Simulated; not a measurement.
# CrS, PBE: a self-consistent calculation at fixed positions

Program: an electronic-structure code (development build), plane waves with its own PAW datasets. The cell is a known structure type with other elements put in, at an estimated volume. It was generated, and needn't be a real material.

## Input

Lengths are in Å, energies in eV and positions fractional. Keys for the starting density, mixing and convergence are left out.

```yaml
crystal:
  lattice:
    - [0.0, 2.79856848, 2.79856848]
    - [2.79856848, 0.0, 2.79856848]
    - [2.79856848, 2.79856848, 0.0]
  atoms:
    - { symbol: Cr, position: [0.0, 0.0, 0.0], spin: 4.0 }
    - { symbol: S, position: [0.25, 0.25, 0.25] }
kpoints:
  mp_grid: { grid: [6, 6, 6], shift: [0.0, 0.0, 0.0] }
magnetization:
  spin_polarized: true
scf:
  occupations: { method: fermi_dirac, width: 0.0601 }
hamiltonian:
  pseudopotentials: { kind: paw }
  xc: pbe
basis:
  ecutwfc: 420
```

## Result

- Free energy: -4280.4486 eV per cell, -2140.2243 eV per atom (its zero depends on the PAW datasets)
- Energy extrapolated to zero smearing: -4280.4394 eV per cell
- Valence electrons: 20
- k-points at the start of the run: 16
- Spin: collinear
- Total spin moment of the cell: about 4.0 μB

Electrons near each atom are the smooth valence density's integral over a sphere (radii in Å: Cr 1.40, S 1.32). The spheres may overlap, only waves up to 11 Å⁻¹ are summed, and the values aren't ionic charges. The spin moments are the program's own, from other spheres that don't overlap.

| Atom | Electrons | Spin moment, μB |
|---|---|---|
| Cr 1 | 13.11 | 3.38 |
| S 2 | 5.45 | -0.08 |

Long-wave Fourier components of the smooth valence density, as the integral over the cell of the density times exp(-iG·r), in electrons:

| h k l | d, Å | Re | Im |
|---|---|---|---|
| 0 0 1 | 3.232 | 9.78 | -2.99 |
| 0 1 0 | 3.232 | 9.78 | -2.99 |
| 1 0 0 | 3.232 | 9.78 | -2.99 |
| 1 1 1 | 3.232 | 9.78 | 2.99 |
| 0 1 1 | 2.799 | 6.65 | 0.00 |
| 1 0 1 | 2.799 | 6.65 | 0.00 |
| 1 1 0 | 2.799 | 6.65 | 0.00 |
| 0 1 -1 | 1.979 | 7.38 | 0.00 |
| 1 0 -1 | 1.979 | 7.38 | 0.00 |
| 1 1 2 | 1.979 | 7.38 | 0.00 |
| 1 -1 0 | 1.979 | 7.38 | 0.00 |
| 1 2 1 | 1.979 | 7.38 | 0.00 |
| 2 1 1 | 1.979 | 7.38 | 0.00 |
| 0 1 2 | 1.688 | 5.43 | 0.19 |

This state isn't known to be the ground state.
